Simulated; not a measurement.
# LaPt5, PBE: a self-consistent calculation at fixed positions

Program: an electronic-structure code (development build), plane waves with its own PAW datasets. The cell matches entry 1538760 of the Crystallography Open Database, at 1.026 times its volume per atom.

## Input

Lengths are in Å, energies in eV and positions fractional. Keys for the starting density, mixing and convergence are left out.

```yaml
crystal:
  lattice:
    - [2.71603, 4.704299, 0.0]
    - [-2.71603, 4.704299, 0.0]
    - [0.0, 0.0, 4.413422]
  atoms:
    - { symbol: La, position: [0.0, 0.0, 0.0] }
    - { symbol: Pt, position: [0.3333, 0.3334, 0.0] }
    - { symbol: Pt, position: [0.6666, 0.6667, 0.0] }
    - { symbol: Pt, position: [0.5, 0.5, 0.5] }
    - { symbol: Pt, position: [0.5, 0.0, 0.5] }
    - { symbol: Pt, position: [0.0, 0.5, 0.5] }
kpoints:
  mp_grid: { grid: [4, 4, 4], shift: [0.0, 0.0, 0.5] }
magnetization:
  spin_polarized: false
scf:
  occupations: { method: fermi_dirac }
  lower_state_search: "off"
hamiltonian:
  pseudopotentials: { kind: paw }
  xc: pbe
basis:
  ecutwfc: 420
```

## Result

- Free energy: -68869.8459 eV per cell, -11478.3076 eV per atom (its zero depends on the PAW datasets)
- Energy extrapolated to zero smearing: -68869.7891 eV per cell
- Valence electrons: 101
- k-points at the start of the run: 14
- Spin: not polarised

Electrons near each atom are the smooth valence density's integral over a sphere (radii in Å: La 1.40, Pt 1.40). The spheres may overlap, only waves up to 11 Å⁻¹ are summed, and the values aren't ionic charges.

| Atom | Electrons |
|---|---|
| La 1 | 8.17 |
| Pt 2 | 17.09 |
| Pt 3 | 17.09 |
| Pt 4 | 17.09 |
| Pt 5 | 17.09 |
| Pt 6 | 17.09 |

Long-wave Fourier components of the smooth valence density, as its integral over the cell times exp(-iG·r), in electrons:

| h k l | d, Å | Re | Im |
|---|---|---|---|
| 0 1 0 | 4.704 | -22.0 | 0.00 |
| 1 0 0 | 4.704 | -22.0 | 0.00 |
| 1 1 0 | 4.704 | -22.0 | 0.00 |
| 0 0 1 | 4.413 | -7.41 | 0.00 |
| 0 1 1 | 3.219 | 4.43 | 0.00 |
| 0 1 -1 | 3.219 | 4.43 | 0.00 |
| 1 0 1 | 3.219 | 4.43 | 0.00 |
| 1 0 -1 | 3.219 | 4.43 | 0.00 |
| 1 1 1 | 3.219 | 4.44 | 0.00 |
| 1 1 -1 | 3.219 | 4.44 | 0.00 |
| 1 -1 0 | 2.716 | 12.9 | 0.01 |
| 1 2 0 | 2.716 | 12.9 | -0.01 |
| 2 1 0 | 2.716 | 12.9 | 0.01 |
| 0 2 0 | 2.352 | 18.6 | 0.01 |

This state isn't known to be the ground state.
